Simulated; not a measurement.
# Tb6In6Mg6, PBE: a self-consistent calculation at fixed positions

Program: an electronic-structure code (development build), plane waves with its own PAW datasets. The cell is a slab in vacuum. It was generated, and needn't be a real material.

## Input

Lengths are in Å, energies in eV and positions fractional. Keys for the starting density, mixing and convergence are left out.

```yaml
crystal:
  lattice:
    - [7.430134, 0.0, 0.0]
    - [3.680655, -6.366418, 0.0]
    - [0.0, 0.0, 19.98532]
  atoms:
    - { symbol: Tb, position: [0.453335, 0.54386, 0.155232] }
    - { symbol: Tb, position: [0.484102, 0.492608, 0.404694] }
    - { symbol: Tb, position: [0.031421, 0.418172, 0.176092] }
    - { symbol: Tb, position: [0.997362, 0.440814, 0.414317] }
    - { symbol: Tb, position: [0.594726, 0.975203, 0.169431] }
    - { symbol: Tb, position: [0.57656, 0.963798, 0.3971] }
    - { symbol: In, position: [0.9865, 0.028342, 0.166] }
    - { symbol: In, position: [0.019309, 0.941585, 0.404158] }
    - { symbol: Mg, position: [0.796985, 0.23524, 0.075616] }
    - { symbol: Mg, position: [0.781759, 0.194308, 0.294233] }
    - { symbol: Mg, position: [0.023696, 0.738756, 0.052483] }
    - { symbol: Mg, position: [0.018142, 0.731017, 0.284434] }
    - { symbol: Mg, position: [0.27698, 0.950141, 0.060098] }
    - { symbol: Mg, position: [0.234206, 0.980741, 0.297731] }
    - { symbol: In, position: [0.31997, 0.301218, 0.046004] }
    - { symbol: In, position: [0.335706, 0.301743, 0.286162] }
    - { symbol: In, position: [0.660654, 0.658126, 0.053978] }
    - { symbol: In, position: [0.708618, 0.639769, 0.293956] }
kpoints:
  mp_grid: { grid: [3, 3, 1], shift: [0.5, 0.0, 0.0] }
magnetization:
  spin_polarized: false
scf:
  occupations: { method: fermi_dirac }
  lower_state_search: "off"
hamiltonian:
  pseudopotentials: { kind: paw }
  xc: pbe
basis:
  ecutwfc: 420
```

## Result

- Free energy: -104760.9824 eV per cell, -5820.0546 eV per atom (its zero depends on the PAW datasets)
- Energy extrapolated to zero smearing: -104758.3781 eV per cell
- Valence electrons: 252
- k-points at the start of the run: 5
- Spin: not polarised

Electrons near each atom are the smooth valence density's integral over a sphere (radii in Å: Tb 1.40, In 1.40, Mg 1.40). The spheres may overlap, only waves up to 11 Å⁻¹ are summed, and the values aren't ionic charges.

| Atom | Electrons |
|---|---|
| Tb 1 | 16.88 |
| Tb 2 | 16.84 |
| Tb 3 | 16.91 |
| Tb 4 | 16.82 |
| Tb 5 | 16.86 |
| Tb 6 | 16.89 |
| In 7 | 11.72 |
| In 8 | 11.52 |
| Mg 9 | 9.19 |
| Mg 10 | 9.01 |
| Mg 11 | 8.88 |
| Mg 12 | 9.07 |
| Mg 13 | 9.07 |
| Mg 14 | 9.00 |
| In 15 | 11.46 |
| In 16 | 11.66 |
| In 17 | 11.59 |
| In 18 | 11.67 |

Long-wave Fourier components of the smooth valence density, as the integral over the cell of the density times exp(-iG·r), in electrons:

| h k l | d, Å | Re | Im |
|---|---|---|---|
| 0 0 1 | 19.985 | 15.0 | -171 |
| 0 0 2 | 9.993 | -15.1 | -3.93 |
| 0 0 3 | 6.662 | 10.9 | -67.5 |
| 1 0 0 | 6.433 | -3.38 | 4.99 |
| 1 1 0 | 6.402 | -12.1 | 0.92 |
| 0 1 0 | 6.366 | -8.95 | -0.92 |
| 1 0 1 | 6.123 | 3.12 | -4.81 |
| 1 0 -1 | 6.123 | -8.08 | -7.05 |
| 1 1 1 | 6.097 | 3.57 | 3.78 |
| 1 1 -1 | 6.097 | -0.22 | -12.3 |
| 0 1 1 | 6.066 | -0.91 | 3.81 |
| 0 1 -1 | 6.066 | 4.06 | -3.04 |
| 1 0 2 | 5.409 | -7.16 | -3.64 |
| 1 0 -2 | 5.409 | -0.90 | -3.88 |

This state isn't known to be the ground state. Spin polarisation was switched off, and a magnetic state may lie much lower.
